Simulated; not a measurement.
# Fe2Cl2Ga2, a composed functional: a self-consistent calculation at fixed positions

Program: an electronic-structure code (development build), plane waves with its own PAW datasets. The cell is a known structure type with other elements put in, at an estimated volume. It was generated, and needn't be a real material.

## Input

Lengths are in Å, energies in eV and positions fractional. Keys for the starting density, mixing and convergence are left out.

```yaml
crystal:
  lattice:
    - [3.999321, 0.0, 0.0]
    - [0.0, 8.376356, 0.0]
    - [0.0, 0.0, 3.493587]
  atoms:
    - { symbol: Fe, position: [0.25, 0.11568, 0.75], spin: 4.0 }
    - { symbol: Fe, position: [0.75, 0.88432, 0.25], spin: -4.0 }
    - { symbol: Cl, position: [0.25, 0.33003, 0.25] }
    - { symbol: Cl, position: [0.75, 0.66997, 0.75] }
    - { symbol: Ga, position: [0.25, 0.95168, 0.25] }
    - { symbol: Ga, position: [0.75, 0.04832, 0.75] }
kpoints:
  mp_grid: { grid: [5, 2, 5], shift: [0, 0, 0] }
magnetization:
  spin_polarized: true
scf:
  occupations: { method: cold, width: 0.0155 }
hamiltonian:
  pseudopotentials: { kind: paw }
  xc: { exchange: pbe, correlation: pbe, exx: { coeff: 0.379 } }
total_charge: -2
basis:
  ecutwfc: 420
```

## Result

- Free energy: -18666.8827 eV per cell, -3111.1471 eV per atom (its zero depends on the PAW datasets)
- Energy extrapolated to zero smearing: -18666.8827 eV per cell
- Valence electrons: 74
- k-points at the start of the run: 18
- Spin: collinear
- Total spin moment of the cell: about 4.8 μB

Electrons near each atom are the smooth valence density's integral over a sphere (radii in Å: Fe 1.40, Cl 1.28, Ga 1.40). The spheres may overlap, only waves up to 11 Å⁻¹ are summed, and the values aren't ionic charges. The spin moments are the program's own, from other spheres that don't overlap.

| Atom | Electrons | Spin moment, μB |
|---|---|---|
| Fe 1 | 16.57 | 2.38 |
| Fe 2 | 16.57 | 2.38 |
| Cl 3 | 6.36 | 0.04 |
| Cl 4 | 6.36 | 0.04 |
| Ga 5 | 13.34 | -0.05 |
| Ga 6 | 13.34 | -0.05 |

Long-wave Fourier components of the smooth valence density, as its integral over the cell times exp(-iG·r), in electrons:

| h k l | d, Å | Re | Im |
|---|---|---|---|
| 0 1 0 | 8.376 | 40.1 | 0.00 |
| 0 2 0 | 4.188 | 15.5 | 0.00 |
| 1 1 0 | 3.609 | -18.3 | 0.00 |
| 1 -1 0 | 3.609 | 18.3 | 0.00 |
| 0 1 1 | 3.224 | 14.7 | 0.00 |
| 0 1 -1 | 3.224 | -14.7 | 0.00 |
| 1 2 0 | 2.892 | -6.39 | 0.00 |
| 1 -2 0 | 2.892 | 6.39 | 0.00 |
| 0 3 0 | 2.792 | 4.75 | 0.00 |
| 0 2 1 | 2.683 | 36.2 | 0.00 |
| 0 2 -1 | 2.683 | -36.2 | 0.00 |
| 1 0 1 | 2.631 | -1.37 | 0.00 |
| 1 0 -1 | 2.631 | 1.37 | 0.00 |
| 1 1 1 | 2.510 | 2.31 | 0.00 |

This state isn't known to be the ground state.
